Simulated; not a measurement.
# Cu4As4S4, PBE: a self-consistent calculation at fixed positions

Program: an electronic-structure code (development build), plane waves with its own PAW datasets. The cell is disordered. It was generated, and needn't be a real material.

## Input

Lengths are in Å, energies in eV and positions fractional. Keys for the starting density, mixing and convergence are left out.

```yaml
crystal:
  lattice:
    - [5.697931, -0.20472, -0.425483]
    - [1.380111, 6.357783, 0.962068]
    - [-0.27677, 0.266382, 6.511426]
  atoms:
    - { symbol: Cu, position: [0.481049, 0.109064, 0.722599] }
    - { symbol: Cu, position: [0.349539, 0.782526, 0.026185] }
    - { symbol: Cu, position: [0.708983, 0.517766, 0.35643] }
    - { symbol: Cu, position: [0.599428, 0.046515, 0.307003] }
    - { symbol: As, position: [0.046753, 0.781552, 0.337416] }
    - { symbol: As, position: [0.42911, 0.664957, 0.644005] }
    - { symbol: As, position: [0.102777, 0.450281, 0.136393] }
    - { symbol: As, position: [0.961659, 0.111514, 0.006513] }
    - { symbol: S, position: [0.572346, 0.388505, 0.995652] }
    - { symbol: S, position: [0.845537, 0.779392, 0.689559] }
    - { symbol: S, position: [0.115396, 0.424866, 0.738716] }
    - { symbol: S, position: [0.93104, 0.143777, 0.596575] }
kpoints:
  mp_grid: { grid: [3, 3, 3], shift: [0.5, 0.0, 0.0] }
magnetization:
  spin_polarized: false
scf:
  occupations: { method: cold, width: 0.0417 }
  lower_state_search: "off"
hamiltonian:
  pseudopotentials: { kind: paw }
  xc: pbe
total_charge: -2
basis:
  ecutwfc: 420
```

## Result

- Free energy: -49508.0511 eV per cell, -4125.6709 eV per atom (its zero depends on the PAW datasets)
- Energy extrapolated to zero smearing: -49508.0520 eV per cell
- Valence electrons: 162
- k-points at the start of the run: 14
- Spin: not polarised

Electrons near each atom are the smooth valence density's integral over a sphere (radii in Å: Cu 1.40, As 1.40, S 1.32). The spheres may overlap, only waves up to 11 Å⁻¹ are summed, and the values aren't ionic charges.

| Atom | Electrons |
|---|---|
| Cu 1 | 18.13 |
| Cu 2 | 18.25 |
| Cu 3 | 18.22 |
| Cu 4 | 18.15 |
| As 5 | 13.96 |
| As 6 | 13.91 |
| As 7 | 13.85 |
| As 8 | 13.90 |
| S 9 | 5.25 |
| S 10 | 5.25 |
| S 11 | 5.31 |
| S 12 | 5.23 |

Long-wave Fourier components of the smooth valence density, as its integral over the cell times exp(-iG·r), in electrons:

| h k l | d, Å | Re | Im |
|---|---|---|---|
| 0 1 0 | 6.357 | 5.73 | 10.5 |
| 0 0 1 | 6.346 | 2.87 | -15.1 |
| 1 0 0 | 5.575 | -15.9 | 1.43 |
| 0 1 1 | 5.021 | 13.8 | 3.74 |
| 1 1 0 | 4.649 | 5.69 | -0.97 |
| 1 0 -1 | 4.543 | -4.06 | -5.87 |
| 0 1 -1 | 4.100 | -3.70 | -15.5 |
| 1 0 1 | 3.906 | 26.8 | -40.4 |
| 1 -1 0 | 3.847 | -30.6 | 6.01 |
| 1 1 1 | 3.787 | 14.3 | -11.4 |
| 1 1 -1 | 3.715 | 8.23 | -9.37 |
| 1 -1 -1 | 3.678 | 0.52 | 14.5 |
| 0 2 0 | 3.178 | 10.7 | -26.0 |
| 0 0 2 | 3.173 | -14.0 | -2.34 |

This state isn't known to be the ground state.
